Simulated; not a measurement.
# LaSmS2, PBE: a self-consistent calculation at fixed positions

Program: an electronic-structure code (development build), plane waves with its own PAW datasets. The cell is a known structure type with other elements put in, then strained and with its atoms displaced. It was generated, and needn't be a real material.

## Input

Lengths are in Å, energies in eV and positions fractional. Keys for the starting density, mixing and convergence are left out.

```yaml
crystal:
  lattice:
    - [2.161678, 3.652408, -0.010173]
    - [-1.970884, 3.542253, 0.049717]
    - [-0.169723, -2.357764, 7.220682]
  atoms:
    - { symbol: La, position: [0.017453, 0.945846, 0.968659] }
    - { symbol: Sm, position: [0.495687, 0.486094, 0.492356] }
    - { symbol: S, position: [0.243155, 0.205137, 0.696335] }
    - { symbol: S, position: [0.797076, 0.805988, 0.326684] }
kpoints:
  mp_grid: { grid: [5, 5, 3], shift: [0.0, 0.5, 0.5] }
magnetization:
  spin_polarized: false
scf:
  occupations: { method: fermi_dirac }
  lower_state_search: "off"
hamiltonian:
  pseudopotentials: { kind: paw }
  xc: pbe
basis:
  ecutwfc: 420
```

## Result

- Free energy: -16301.6900 eV per cell, -4075.4225 eV per atom (its zero depends on the PAW datasets)
- Energy extrapolated to zero smearing: -16301.2953 eV per cell
- Valence electrons: 39
- k-points at the start of the run: 38
- Spin: not polarised

Electrons near each atom are the smooth valence density's integral over a sphere (radii in Å: La 1.40, Sm 1.40, S 1.32). The spheres may overlap, only waves up to 11 Å⁻¹ are summed, and the values aren't ionic charges.

| Atom | Electrons |
|---|---|
| La 1 | 8.13 |
| Sm 2 | 13.84 |
| S 3 | 5.38 |
| S 4 | 5.42 |

Long-wave Fourier components of the smooth valence density, as its integral over the cell times exp(-iG·r), in electrons:

| h k l | d, Å | Re | Im |
|---|---|---|---|
| 0 0 1 | 7.231 | -9.48 | 1.39 |
| 0 0 2 | 3.616 | 10.3 | 3.77 |
| 1 0 0 | 3.601 | -3.85 | -0.97 |
| 1 1 -1 | 3.538 | -5.50 | -0.48 |
| 1 0 -1 | 3.493 | 8.15 | -1.36 |
| 0 1 0 | 3.471 | -3.12 | 0.73 |
| 1 1 0 | 3.424 | 8.73 | 3.19 |
| 0 1 -1 | 3.300 | 7.83 | 0.81 |
| 1 0 1 | 3.008 | 17.1 | 0.10 |
| 0 1 1 | 2.983 | 15.8 | 2.71 |
| 1 1 -2 | 2.979 | 17.5 | -0.55 |
| 1 0 -2 | 2.828 | -2.12 | -1.14 |
| 1 1 1 | 2.784 | -1.24 | -0.70 |
| 0 1 -2 | 2.683 | -2.48 | 0.12 |

This state isn't known to be the ground state.
